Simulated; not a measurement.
# MnN, r2SCANh: a self-consistent calculation at fixed positions

Program: an electronic-structure code (development build), plane waves with its own PAW datasets. The cell is a known structure type with other elements put in, at an estimated volume. It was generated, and needn't be a real material.

## Input

Lengths are in Å, energies in eV and positions fractional. Keys for the starting density, mixing and convergence are left out.

```yaml
crystal:
  lattice:
    - [0.0, 2.102732, 2.102732]
    - [2.102732, 0.0, 2.102732]
    - [2.102732, 2.102732, 0.0]
  atoms:
    - { symbol: Mn, position: [0.5, 0.5, 0.5] }
    - { symbol: "N", position: [0.0, 0.0, 0.0] }
kpoints:
  mp_grid: { grid: [5, 5, 5], shift: [0, 0, 0] }
magnetization:
  spin_polarized: false
scf:
  occupations: { method: fermi_dirac }
hamiltonian:
  pseudopotentials: { kind: paw }
  xc: r2scanh
basis:
  ecutwfc: 500
```

## Result

The hybrid ran on the mesh above. Its free energy and density were then corrected to a 7×7×7 mesh, by adding the change that an r2SCAN run showed between the two meshes.

- Free energy: -4286.3903 eV per cell, -2143.1952 eV per atom (its zero depends on the PAW datasets)
- Valence electrons: 20
- k-points at the start of the run: 10
- Spin: not polarised

Electrons near each atom are the smooth valence density's integral over a sphere (radii in Å: Mn 1.40, N 1.02). The spheres may overlap, only waves up to 11 Å⁻¹ are summed, and the values aren't ionic charges.

| Atom | Electrons |
|---|---|
| Mn 1 | 14.90 |
| N 2 | 4.90 |

Long-wave Fourier components of the smooth valence density, as its integral over the cell times exp(-iG·r), in electrons:

| h k l | d, Å | Re | Im |
|---|---|---|---|
| 0 0 1 | 2.428 | -6.19 | 0.00 |
| 0 1 0 | 2.428 | -6.19 | 0.00 |
| 1 0 0 | 2.428 | -6.19 | 0.00 |
| 1 1 1 | 2.428 | -6.19 | 0.00 |
| 0 1 1 | 2.103 | 10.1 | 0.00 |
| 1 0 1 | 2.103 | 10.1 | 0.00 |
| 1 1 0 | 2.103 | 10.1 | 0.00 |
| 0 1 -1 | 1.487 | 6.12 | 0.00 |
| 1 0 -1 | 1.487 | 6.12 | 0.00 |
| 1 1 2 | 1.487 | 6.12 | 0.00 |
| 1 -1 0 | 1.487 | 6.12 | 0.00 |
| 1 2 1 | 1.487 | 6.12 | 0.00 |
| 2 1 1 | 1.487 | 6.12 | 0.00 |
| 0 1 2 | 1.268 | -3.28 | 0.00 |

A later search on this cell and these settings reached a state 28 meV per atom lower, so the state above isn't the ground state.
